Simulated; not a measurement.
# Sn2As2Na2, r2SCAN0: a self-consistent calculation at fixed positions

Program: an electronic-structure code (development build), plane waves with its own PAW datasets. The cell is strained, with displaced atoms. It was generated, and needn't be a real material.

## Input

Lengths are in Å, energies in eV and positions fractional. Keys for the starting density, mixing and convergence are left out.

```yaml
crystal:
  lattice:
    - [2.021707, 3.46115, 0.028563]
    - [-2.016281, 3.458017, -0.004026]
    - [0.095503, 0.041516, 11.877633]
  atoms:
    - { symbol: Sn, position: [0.008274, 0.007724, 0.369283] }
    - { symbol: Sn, position: [0.993313, 0.978217, 0.86444] }
    - { symbol: As, position: [0.343158, 0.330895, 0.477537] }
    - { symbol: As, position: [0.642712, 0.676221, 0.967807] }
    - { symbol: Na, position: [0.695153, 0.64483, 0.645052] }
    - { symbol: Na, position: [0.313389, 0.331818, 0.148846] }
kpoints:
  mp_grid: { grid: [3, 3, 1], shift: [0, 0, 0] }
magnetization:
  spin_polarized: false
scf:
  occupations: { method: fermi_dirac }
hamiltonian:
  pseudopotentials: { kind: paw }
  xc: r2scan0
basis:
  ecutwfc: 500
```

## Result

The hybrid ran on the mesh above. Its free energy and density were then corrected to a 5×5×2 mesh, by adding the change that an r2SCAN run showed between the two meshes.

- Free energy: -24783.6468 eV per cell, -4130.6078 eV per atom (its zero depends on the PAW datasets)
- Valence electrons: 76
- k-points at the start of the run: 5
- Spin: not polarised

Electrons near each atom are the smooth valence density's integral over a sphere (radii in Å: Sn 1.40, As 1.40, Na 1.40). The spheres may overlap, only waves up to 11 Å⁻¹ are summed, and the values aren't ionic charges.

| Atom | Electrons |
|---|---|
| Sn 1 | 12.27 |
| Sn 2 | 12.29 |
| As 3 | 14.16 |
| As 4 | 14.18 |
| Na 5 | 8.20 |
| Na 6 | 8.18 |

Long-wave Fourier components of the smooth valence density, as the integral over the cell of the density times exp(-iG·r), in electrons:

| h k l | d, Å | Re | Im |
|---|---|---|---|
| 0 0 1 | 11.876 | -0.62 | 1.04 |
| 0 0 2 | 5.938 | 18.3 | 17.1 |
| 0 0 3 | 3.959 | -1.75 | 1.61 |
| 1 0 0 | 3.490 | 0.29 | -0.54 |
| 0 1 0 | 3.485 | 0.25 | 0.48 |
| 1 1 0 | 3.459 | 0.43 | 0.10 |
| 1 0 1 | 3.364 | -15.0 | 10.1 |
| 0 1 -1 | 3.353 | 14.5 | 13.8 |
| 0 1 1 | 3.335 | -12.8 | 12.3 |
| 1 0 -1 | 3.332 | 12.8 | 10.1 |
| 1 1 1 | 3.328 | 10.4 | -10.3 |
| 1 1 -1 | 3.315 | -10.5 | -11.1 |
| 1 0 2 | 3.032 | -12.3 | 16.3 |
| 0 1 -2 | 3.019 | -6.53 | -20.0 |

This state isn't known to be the ground state.
